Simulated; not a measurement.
# BaVO3, a composed functional: a self-consistent calculation at fixed positions

Program: an electronic-structure code (development build), plane waves with its own PAW datasets. The cell is a known structure type with other elements put in, at an estimated volume. It was generated, and needn't be a real material.

## Input

Lengths are in Å, energies in eV and positions fractional. Keys for the starting density, mixing and convergence are left out.

```yaml
crystal:
  lattice:
    - [3.97473032, 0.0, 0.0]
    - [0.01137575, 3.97471137, 0.0]
    - [0.01137575, 0.01134583, 3.97470139]
  atoms:
    - { symbol: Ba, position: [0.0, 0.0, 0.0], spin: 0.0 }
    - { symbol: V, position: [0.4893, 0.4893, 0.4893], spin: 2.0 }
    - { symbol: O, position: [0.5113, 0.5113, 0.02], spin: 0.0 }
    - { symbol: O, position: [0.02, 0.5113, 0.5113], spin: 0.0 }
    - { symbol: O, position: [0.5113, 0.02, 0.5113], spin: 0.0 }
kpoints:
  mp_grid: { grid: [5, 5, 5], shift: [0, 0, 0] }
magnetization:
  spin_polarized: true
scf:
  occupations: { method: fermi_dirac, width: 0.0644 }
hamiltonian:
  pseudopotentials: { kind: paw }
  xc:
    exchange: pbe
    correlation: pbe
    exx: { coeff: 0.431, omega: 0.323 }
basis:
  ecutwfc: 420
```

## Result

- Free energy: -10575.8231 eV per cell, -2115.1646 eV per atom (its zero depends on the PAW datasets)
- Energy extrapolated to zero smearing: -10575.8231 eV per cell
- Valence electrons: 41
- k-points at the start of the run: 19
- Spin: collinear
- Total spin moment of the cell: about 1.0 μB

Electrons near each atom are the smooth valence density's integral over a sphere (radii in Å: Ba 1.40, V 1.40, O 0.95). The spheres may overlap, only waves up to 11 Å⁻¹ are summed, and the values aren't ionic charges. The spin moments are the program's own, from other spheres that don't overlap.

| Atom | Electrons | Spin moment, μB |
|---|---|---|
| Ba 1 | 7.42 | 0.00 |
| V 2 | 12.97 | 0.81 |
| O 3 | 5.77 | -0.01 |
| O 4 | 5.77 | -0.01 |
| O 5 | 5.77 | -0.01 |

Long-wave Fourier components of the smooth valence density, as the integral over the cell of the density times exp(-iG·r), in electrons:

| h k l | d, Å | Re | Im |
|---|---|---|---|
| 0 0 1 | 3.975 | -9.49 | -0.58 |
| 0 1 0 | 3.975 | -9.49 | -0.58 |
| 1 0 0 | 3.975 | -9.49 | -0.58 |
| 0 1 1 | 2.815 | 6.35 | 2.18 |
| 1 0 1 | 2.815 | 6.35 | 2.18 |
| 1 1 0 | 2.815 | 6.35 | 2.18 |
| 1 0 -1 | 2.807 | 6.38 | 0.00 |
| 0 1 -1 | 2.807 | 6.38 | 0.00 |
| 1 -1 0 | 2.807 | 6.38 | 0.00 |
| 1 1 1 | 2.301 | 6.00 | -4.27 |
| 1 1 -1 | 2.293 | 6.08 | -1.42 |
| 1 -1 1 | 2.293 | 6.08 | -1.42 |
| 1 -1 -1 | 2.293 | 6.08 | 1.42 |
| 0 0 2 | 1.987 | 15.3 | -0.89 |

This state isn't known to be the ground state. A hybrid can settle in a wrong state on a partly filled d or f shell, so these values are doubtful.
